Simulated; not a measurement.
# Mo2Se4, LDA with spin-orbit coupling: a self-consistent calculation at fixed positions

Program: an electronic-structure code (development build), plane waves with its own PAW datasets. The cell is a known structure type with other elements put in, then strained and with its atoms displaced. It was generated, and needn't be a real material.

## Input

Lengths are in Å, energies in eV and positions fractional. Keys for the starting density, mixing and convergence are left out.

```yaml
crystal:
  lattice:
    - [1.722988, 2.992714, 0.138015]
    - [-1.682274, 2.969208, 0.080152]
    - [0.227452, 0.495121, 13.205352]
  atoms:
    - { symbol: Mo, position: [0.388288, 0.317384, 0.252499] }
    - { symbol: Mo, position: [0.644142, 0.698181, 0.751453] }
    - { symbol: Se, position: [0.324314, 0.301054, 0.622716] }
    - { symbol: Se, position: [0.663169, 0.672012, 0.117301] }
    - { symbol: Se, position: [0.358615, 0.301936, 0.872441] }
    - { symbol: Se, position: [0.623496, 0.651435, 0.37014] }
kpoints:
  mp_grid: { grid: [6, 6, 2], shift: [0.5, 0.5, 0.5] }
magnetization:
  noncollinear: true
  spin_orbit: true
scf:
  occupations: { method: fermi_dirac, width: 0.0152 }
hamiltonian:
  pseudopotentials: { kind: paw_fr }
  xc: lda
basis:
  ecutwfc: 420
```

## Result

- Free energy: -31224.3604 eV per cell, -5204.0601 eV per atom (its zero depends on the PAW datasets)
- Energy extrapolated to zero smearing: -31224.3604 eV per cell
- Valence electrons: 92
- k-points at the start of the run: 36
- Spin: spinor wavefunctions, with every site's spin moment under 0.01 μB

Electrons near each atom are the smooth valence density's integral over a sphere (radii in Å: Mo 1.40, Se 1.40). The spheres may overlap, only waves up to 11 Å⁻¹ are summed, and the values aren't ionic charges.

| Atom | Electrons |
|---|---|
| Mo 1 | 12.68 |
| Mo 2 | 12.71 |
| Se 3 | 15.04 |
| Se 4 | 14.96 |
| Se 5 | 15.14 |
| Se 6 | 15.18 |

Long-wave Fourier components of the smooth valence density, as its integral over the cell times exp(-iG·r), in electrons:

| h k l | d, Å | Re | Im |
|---|---|---|---|
| 0 0 1 | 13.173 | 0.44 | 0.23 |
| 0 0 2 | 6.586 | -23.8 | 0.64 |
| 0 0 3 | 4.391 | 1.60 | -0.44 |
| 0 0 4 | 3.293 | -28.8 | -5.83 |
| 1 1 0 | 2.975 | -26.9 | -2.22 |
| 1 0 0 | 2.970 | -35.5 | -0.15 |
| 1 1 1 | 2.949 | -13.7 | -5.45 |
| 0 1 0 | 2.939 | -23.6 | -1.88 |
| 1 0 1 | 2.939 | 13.5 | 5.02 |
| 0 1 1 | 2.873 | 13.7 | 5.13 |
| 0 1 -1 | 2.864 | -12.5 | -2.35 |
| 1 1 -1 | 2.857 | 10.7 | 7.54 |
| 1 0 -1 | 2.857 | -13.5 | 0.64 |
| 1 1 2 | 2.789 | 5.18 | 4.09 |

This state isn't known to be the ground state.
